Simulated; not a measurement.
# CoTh, a composed functional: a self-consistent calculation at fixed positions

Program: an electronic-structure code (development build), plane waves with its own PAW datasets. The cell is a known structure type with other elements put in, then strained and with its atoms displaced. It was generated, and needn't be a real material.

## Input

Lengths are in Å, energies in eV and positions fractional. Keys for the starting density, mixing and convergence are left out.

```yaml
crystal:
  lattice:
    - [3.518024, -0.047652, -0.030863]
    - [-0.047652, 3.683297, 0.033372]
    - [-0.030863, 0.033372, 3.60394]
  atoms:
    - { symbol: Co, position: [0.928798, 0.019098, 0.99533], spin: 3.0 }
    - { symbol: Th, position: [0.513183, 0.461281, 0.475212], spin: 0.0 }
kpoints:
  mp_grid: { grid: [5, 5, 5], shift: [0, 0, 0] }
magnetization:
  spin_polarized: true
scf:
  occupations: { method: fermi_dirac, width: 0.029 }
hamiltonian:
  pseudopotentials: { kind: paw }
  xc:
    exchange: pbe
    correlation: pbe
    exx: { coeff: 0.403, omega: 0.196 }
basis:
  ecutwfc: 420
```

## Result

- Free energy: -18361.3108 eV per cell, -9180.6554 eV per atom (its zero depends on the PAW datasets)
- Energy extrapolated to zero smearing: -18361.3102 eV per cell
- Valence electrons: 29
- k-points at the start of the run: 63
- Spin: collinear
- Total spin moment of the cell: about 1.2 μB

Electrons near each atom are the smooth valence density's integral over a sphere (radii in Å: Co 1.39, Th 1.40). The spheres may overlap, only waves up to 11 Å⁻¹ are summed, and the values aren't ionic charges. The spin moments are the program's own, from other spheres that don't overlap.

| Atom | Electrons | Spin moment, μB |
|---|---|---|
| Co 1 | 16.47 | 1.92 |
| Th 2 | 8.52 | -0.23 |

Long-wave Fourier components of the smooth valence density, as its integral over the cell times exp(-iG·r), in electrons:

| h k l | d, Å | Re | Im |
|---|---|---|---|
| 0 1 0 | 3.682 | 8.55 | -3.00 |
| 0 0 1 | 3.603 | 8.61 | -0.42 |
| 1 0 0 | 3.517 | 7.29 | 6.35 |
| 0 1 1 | 2.599 | 14.0 | -0.05 |
| 1 -1 0 | 2.577 | 12.1 | 5.43 |
| 0 1 -1 | 2.552 | 13.8 | -1.50 |
| 1 0 -1 | 2.538 | 12.8 | 4.09 |
| 1 1 0 | 2.510 | 13.1 | 4.04 |
| 1 0 1 | 2.496 | 12.4 | 5.37 |
| 1 -1 -1 | 2.121 | 7.30 | 5.78 |
| 1 -1 1 | 2.072 | 6.85 | 5.73 |
| 1 1 1 | 2.060 | 7.99 | 3.04 |
| 1 1 -1 | 2.060 | 8.11 | 2.87 |
| 0 2 0 | 1.841 | 9.12 | -1.83 |

This state isn't known to be the ground state.
